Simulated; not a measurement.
# Te4P6, PBE: a self-consistent calculation at fixed positions

Program: an electronic-structure code (development build), plane waves with its own PAW datasets. The cell is a known structure type with other elements put in, at an estimated volume. It was generated, and needn't be a real material.

## Input

Lengths are in Å, energies in eV and positions fractional. Keys for the starting density, mixing and convergence are left out.

```yaml
crystal:
  lattice:
    - [-4.500441, 0.0, 4.205889]
    - [4.500441, 0.0, 4.205889]
    - [0.0, 6.828851, 4.205889]
  atoms:
    - { symbol: Te, position: [0.718, 0.282, 0.0] }
    - { symbol: Te, position: [0.282, 0.718, 0.0] }
    - { symbol: Te, position: [0.75, 0.25, 0.5] }
    - { symbol: Te, position: [0.25, 0.75, 0.5] }
    - { symbol: P, position: [0.1333, 0.1333, 0.147] }
    - { symbol: P, position: [0.2803, 0.2803, 0.853] }
    - { symbol: P, position: [0.8667, 0.8667, 0.853] }
    - { symbol: P, position: [0.7197, 0.7197, 0.147] }
    - { symbol: P, position: [0.8519, 0.8519, 0.2962] }
    - { symbol: P, position: [0.1481, 0.1481, 0.7038] }
kpoints:
  mp_grid: { grid: [3, 3, 3], shift: [0.5, 0.5, 0.5] }
magnetization:
  spin_polarized: false
scf:
  occupations: { method: fermi_dirac, width: 0.0887 }
  lower_state_search: "off"
hamiltonian:
  pseudopotentials: { kind: paw }
  xc: pbe
total_charge: -1
basis:
  ecutwfc: 420
```

## Result

- Free energy: -32439.3149 eV per cell, -3243.9315 eV per atom (its zero depends on the PAW datasets)
- Energy extrapolated to zero smearing: -32439.2166 eV per cell
- Valence electrons: 95
- k-points at the start of the run: 8
- Spin: not polarised

Electrons near each atom are the smooth valence density's integral over a sphere (radii in Å: Te 1.40, P 1.39). The spheres may overlap, only waves up to 11 Å⁻¹ are summed, and the values aren't ionic charges.

| Atom | Electrons |
|---|---|
| Te 1 | 13.93 |
| Te 2 | 13.93 |
| Te 3 | 13.92 |
| Te 4 | 13.92 |
| P 5 | 5.00 |
| P 6 | 5.00 |
| P 7 | 5.00 |
| P 8 | 5.00 |
| P 9 | 4.96 |
| P 10 | 4.96 |

Long-wave Fourier components of the smooth valence density, as its integral over the cell times exp(-iG·r), in electrons:

| h k l | d, Å | Re | Im |
|---|---|---|---|
| 0 0 1 | 6.829 | 7.37 | 0.00 |
| 0 1 0 | 5.604 | 2.58 | 0.00 |
| 0 1 1 | 5.604 | 2.58 | 0.00 |
| 1 0 0 | 5.604 | 2.58 | 0.00 |
| 1 0 1 | 5.604 | 2.58 | 0.00 |
| 1 -1 0 | 4.500 | -28.3 | 0.00 |
| 1 1 1 | 4.206 | -4.14 | 0.00 |
| 1 -1 1 | 3.758 | 6.53 | 0.00 |
| 1 -1 -1 | 3.758 | 6.53 | 0.00 |
| 0 1 2 | 3.658 | -8.42 | 0.00 |
| 0 1 -1 | 3.658 | -8.42 | 0.00 |
| 1 0 2 | 3.658 | -8.42 | 0.00 |
| 1 0 -1 | 3.658 | -8.42 | 0.00 |
| 1 1 0 | 3.581 | 36.5 | 0.00 |

This state isn't known to be the ground state.
